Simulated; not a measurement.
# Si2Ru3La, a composed functional: a self-consistent calculation at fixed positions

Program: an electronic-structure code (development build), plane waves with its own PAW datasets. The cell is a known structure type with other elements put in, at an estimated volume. It was generated, and needn't be a real material.

## Input

Lengths are in Å, energies in eV and positions fractional. Keys for the starting density, mixing and convergence are left out.

```yaml
crystal:
  lattice:
    - [2.95756127, 5.12264451, 0.0]
    - [-2.95756127, 5.12264451, 0.0]
    - [0.0, 0.0, 3.17232063]
  atoms:
    - { symbol: Si, position: [0.3333, 0.3334, 0.0] }
    - { symbol: Si, position: [0.6666, 0.6667, 0.0] }
    - { symbol: Ru, position: [0.5, 0.5, 0.5] }
    - { symbol: Ru, position: [0.5, 0.0, 0.5] }
    - { symbol: Ru, position: [0.0, 0.5, 0.5] }
    - { symbol: La, position: [0.0, 0.0, 0.0] }
kpoints:
  mp_grid: { grid: [4, 4, 6], shift: [0.0, 0.0, 0.0] }
magnetization:
  spin_polarized: false
scf:
  occupations: { method: gaussian, width: 0.0137 }
  lower_state_search: "off"
hamiltonian:
  pseudopotentials: { kind: paw }
  xc:
    exchange: { pbe: { weight: 1.0, kappa: 0.544, mu: 0.2029 } }
    correlation: lda
basis:
  ecutwfc: 420
```

## Result

- Free energy: -25314.0286 eV per cell, -4219.0048 eV per atom (its zero depends on the PAW datasets)
- Energy extrapolated to zero smearing: -25314.0285 eV per cell
- Valence electrons: 67
- k-points at the start of the run: 28
- Spin: not polarised

Electrons near each atom are the smooth valence density's integral over a sphere (radii in Å: Si 1.40, Ru 1.40, La 1.40). The spheres may overlap, only waves up to 11 Å⁻¹ are summed, and the values aren't ionic charges.

| Atom | Electrons |
|---|---|
| Si 1 | 4.46 |
| Si 2 | 4.46 |
| Ru 3 | 15.58 |
| Ru 4 | 15.58 |
| Ru 5 | 15.58 |
| La 6 | 8.30 |

Long-wave Fourier components of the smooth valence density, as its integral over the cell times exp(-iG·r), in electrons:

| h k l | d, Å | Re | Im |
|---|---|---|---|
| 1 0 0 | 5.123 | -8.49 | 0.00 |
| 0 1 0 | 5.123 | -8.49 | 0.00 |
| 1 1 0 | 5.123 | -8.49 | 0.00 |
| 0 0 1 | 3.172 | -23.6 | 0.00 |
| 1 -1 0 | 2.958 | -3.73 | 0.00 |
| 1 2 0 | 2.958 | -3.73 | 0.00 |
| 2 1 0 | 2.958 | -3.73 | 0.00 |
| 0 1 1 | 2.697 | 11.2 | 0.00 |
| 0 1 -1 | 2.697 | 11.2 | 0.00 |
| 1 0 1 | 2.697 | 11.2 | 0.00 |
| 1 0 -1 | 2.697 | 11.2 | 0.00 |
| 1 1 1 | 2.697 | 11.2 | 0.00 |
| 1 1 -1 | 2.697 | 11.2 | 0.00 |
| 2 0 0 | 2.561 | 26.9 | 0.00 |

This state isn't known to be the ground state.
